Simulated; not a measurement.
# O7Ca3Ta2, r2SCAN: a self-consistent calculation at fixed positions

Program: an electronic-structure code (development build), plane waves with its own PAW datasets. The cell is a known structure type with other elements put in, at an estimated volume. It was generated, and needn't be a real material.

## Input

Lengths are in Å, energies in eV and positions fractional. Keys for the starting density, mixing and convergence are left out.

```yaml
crystal:
  lattice:
    - [0.0, 3.706673, 0.0]
    - [3.706673, 0.0, 0.0]
    - [1.853336, 1.853336, -9.772579]
  atoms:
    - { symbol: O, position: [0.0, 0.0, 0.0] }
    - { symbol: Ca, position: [0.3114, 0.3114, 0.3772] }
    - { symbol: Ca, position: [0.6886, 0.6886, 0.6228] }
    - { symbol: O, position: [0.5872, 0.0872, 0.8256] }
    - { symbol: O, position: [0.0872, 0.5872, 0.8256] }
    - { symbol: O, position: [0.4128, 0.9128, 0.1744] }
    - { symbol: O, position: [0.9128, 0.4128, 0.1744] }
    - { symbol: Ta, position: [0.0987, 0.0987, 0.8026] }
    - { symbol: Ta, position: [0.9013, 0.9013, 0.1974] }
    - { symbol: O, position: [0.1999, 0.1999, 0.6002] }
    - { symbol: O, position: [0.8001, 0.8001, 0.3998] }
    - { symbol: Ca, position: [0.5, 0.5, 0.0] }
kpoints:
  mp_grid: { grid: [5, 5, 2], shift: [0.5, 0.5, 0.0] }
magnetization:
  spin_polarized: false
scf:
  occupations: { method: fermi_dirac, width: 0.0231 }
  lower_state_search: "off"
hamiltonian:
  pseudopotentials: { kind: paw }
  xc: r2scan
basis:
  ecutwfc: 500
```

## Result

- Free energy: -29348.2179 eV per cell, -2445.6848 eV per atom (its zero depends on the PAW datasets)
- Energy extrapolated to zero smearing: -29348.2155 eV per cell
- Valence electrons: 98
- k-points at the start of the run: 18
- Spin: not polarised

Electrons near each atom are the smooth valence density's integral over a sphere (radii in Å: O 0.95, Ca 1.40, Ta 1.40). The spheres may overlap, only waves up to 11 Å⁻¹ are summed, and the values aren't ionic charges.

| Atom | Electrons |
|---|---|
| O 1 | 5.96 |
| Ca 2 | 8.62 |
| Ca 3 | 8.62 |
| O 4 | 6.01 |
| O 5 | 6.01 |
| O 6 | 6.01 |
| O 7 | 6.01 |
| Ta 8 | 13.09 |
| Ta 9 | 13.09 |
| O 10 | 5.78 |
| O 11 | 5.78 |
| Ca 12 | 8.56 |

Long-wave Fourier components of the smooth valence density, as its integral over the cell times exp(-iG·r), in electrons:

| h k l | d, Å | Re | Im |
|---|---|---|---|
| 0 0 1 | 9.773 | 10.9 | 0.00 |
| 0 0 2 | 4.886 | -11.0 | 0.00 |
| 0 1 0 | 3.642 | 9.69 | 0.00 |
| 0 1 1 | 3.642 | 9.69 | 0.00 |
| 1 0 0 | 3.642 | 9.69 | 0.00 |
| 1 0 1 | 3.642 | 9.69 | 0.00 |
| 0 0 3 | 3.257 | -8.94 | 0.00 |
| 0 1 2 | 3.222 | -1.99 | 0.00 |
| 0 1 -1 | 3.222 | -1.99 | 0.00 |
| 1 0 2 | 3.222 | -1.99 | 0.00 |
| 1 0 -1 | 3.222 | -1.99 | 0.00 |
| 0 1 3 | 2.690 | -13.5 | 0.00 |
| 0 1 -2 | 2.690 | -13.5 | 0.00 |
| 1 0 3 | 2.690 | -13.5 | 0.00 |

This state isn't known to be the ground state.
